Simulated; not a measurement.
# Au3Zn, PBE: a self-consistent calculation at fixed positions

Program: an electronic-structure code (development build), plane waves with its own PAW datasets. The cell is a known structure type with other elements put in, at an estimated volume. It was generated, and needn't be a real material.

## Input

Lengths are in Å, energies in eV and positions fractional. Keys for the starting density, mixing and convergence are left out.

```yaml
crystal:
  lattice:
    - [4.018983, 0.0, 0.0]
    - [0.0, 4.018983, 0.0]
    - [0.0, 0.0, 4.018983]
  atoms:
    - { symbol: Au, position: [0.0, 0.5, 0.5] }
    - { symbol: Au, position: [0.5, 0.0, 0.5] }
    - { symbol: Au, position: [0.5, 0.5, 0.0] }
    - { symbol: Zn, position: [0.0, 0.0, 0.0] }
kpoints:
  mp_grid: { grid: [5, 5, 5], shift: [0.5, 0.5, 0.5] }
magnetization:
  spin_polarized: false
scf:
  occupations: { method: fermi_dirac }
  lower_state_search: "off"
hamiltonian:
  pseudopotentials: { kind: paw }
  xc: pbe
basis:
  ecutwfc: 420
```

## Result

- Free energy: -42767.4344 eV per cell, -10691.8586 eV per atom (its zero depends on the PAW datasets)
- Energy extrapolated to zero smearing: -42767.4160 eV per cell
- Valence electrons: 69
- k-points at the start of the run: 10
- Spin: not polarised

Electrons near each atom are the smooth valence density's integral over a sphere (radii in Å: Au 1.40, Zn 1.40). The spheres may overlap, only waves up to 11 Å⁻¹ are summed, and the values aren't ionic charges.

| Atom | Electrons |
|---|---|
| Au 1 | 17.90 |
| Au 2 | 17.90 |
| Au 3 | 17.90 |
| Zn 4 | 11.19 |

Long-wave Fourier components of the smooth valence density, as the integral over the cell of the density times exp(-iG·r), in electrons:

| h k l | d, Å | Re | Im |
|---|---|---|---|
| 0 0 1 | 4.019 | -4.72 | 0.00 |
| 0 1 0 | 4.019 | -4.72 | 0.00 |
| 1 0 0 | 4.019 | -4.72 | 0.00 |
| 0 1 1 | 2.842 | -2.98 | 0.00 |
| 0 1 -1 | 2.842 | -2.98 | 0.00 |
| 1 0 1 | 2.842 | -2.98 | 0.00 |
| 1 0 -1 | 2.842 | -2.98 | 0.00 |
| 1 1 0 | 2.842 | -2.98 | 0.00 |
| 1 -1 0 | 2.842 | -2.98 | 0.00 |
| 1 1 1 | 2.320 | 33.6 | 0.00 |
| 1 1 -1 | 2.320 | 33.6 | 0.00 |
| 1 -1 1 | 2.320 | 33.6 | 0.00 |
| 1 -1 -1 | 2.320 | 33.6 | 0.00 |
| 0 0 2 | 2.010 | 27.7 | 0.00 |

This state isn't known to be the ground state.
